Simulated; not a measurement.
# Ni3CoO2Cl4, r2SCAN: a self-consistent calculation at fixed positions

Program: an electronic-structure code (development build), plane waves with its own PAW datasets. The cell is a crystal's, with a point defect. It was generated, and needn't be a real material.

## Input

Lengths are in Å, energies in eV and positions fractional. Keys for the starting density, mixing and convergence are left out.

```yaml
crystal:
  lattice:
    - [0.003362, 4.780176, 3.777048]
    - [0.043818, -4.534348, 3.460687]
    - [4.530507, -0.143344, -3.588206]
  atoms:
    - { symbol: Ni, position: [0.990811, 0.982393, 0.990575] }
    - { symbol: Ni, position: [0.502949, 0.005634, 0.502194] }
    - { symbol: Co, position: [0.512132, 0.014684, 0.009976] }
    - { symbol: Ni, position: [0.511108, 0.510636, 0.509563] }
    - { symbol: O, position: [0.367999, 0.119191, 0.249538] }
    - { symbol: O, position: [0.622971, 0.872986, 0.743872] }
    - { symbol: Cl, position: [0.08346, 0.836672, 0.658625] }
    - { symbol: Cl, position: [0.674929, 0.428583, 0.860323] }
    - { symbol: Cl, position: [0.916821, 0.167739, 0.3419] }
    - { symbol: Cl, position: [0.321015, 0.56699, 0.14611] }
kpoints:
  mp_grid: { grid: [4, 4, 4], shift: [0.5, 0.5, 0.5] }
magnetization:
  spin_polarized: false
scf:
  occupations: { method: fermi_dirac, width: 0.1095 }
  lower_state_search: "off"
hamiltonian:
  pseudopotentials: { kind: paw }
  xc: r2scan
basis:
  ecutwfc: 500
```

## Result

- Free energy: -28140.7271 eV per cell, -2814.0727 eV per atom (its zero depends on the PAW datasets)
- Energy extrapolated to zero smearing: -28140.6265 eV per cell
- Valence electrons: 111
- k-points at the start of the run: 32
- Spin: not polarised

Electrons near each atom are the smooth valence density's integral over a sphere (radii in Å: Ni 1.38, Co 1.39, O 0.95, Cl 1.28). The spheres may overlap, only waves up to 11 Å⁻¹ are summed, and the values aren't ionic charges.

| Atom | Electrons |
|---|---|
| Ni 1 | 18.10 |
| Ni 2 | 18.52 |
| Co 3 | 17.08 |
| Ni 4 | 18.46 |
| O 5 | 5.80 |
| O 6 | 5.84 |
| Cl 7 | 6.34 |
| Cl 8 | 6.36 |
| Cl 9 | 6.37 |
| Cl 10 | 6.35 |

Long-wave Fourier components of the smooth valence density, as its integral over the cell times exp(-iG·r), in electrons:

| h k l | d, Å | Re | Im |
|---|---|---|---|
| 1 0 0 | 4.965 | -33.6 | 3.17 |
| 1 0 -1 | 4.942 | 35.6 | 0.14 |
| 0 1 0 | 4.758 | 33.8 | 0.85 |
| 0 1 -1 | 4.691 | 33.0 | 0.25 |
| 1 -1 0 | 4.649 | 1.38 | -1.37 |
| 0 0 1 | 4.554 | -0.46 | 1.03 |
| 1 1 -1 | 3.612 | 0.90 | 3.55 |
| 1 -1 -1 | 3.269 | -2.35 | -3.35 |
| 1 -1 1 | 3.238 | 4.45 | 1.36 |
| 2 0 -1 | 2.951 | -23.2 | 0.38 |
| 1 1 0 | 2.849 | 3.02 | 2.80 |
| 1 1 -2 | 2.811 | -0.67 | 1.13 |
| 2 -1 -1 | 2.784 | 22.1 | -0.95 |
| 2 -1 0 | 2.779 | 21.4 | 0.08 |

This state isn't known to be the ground state.
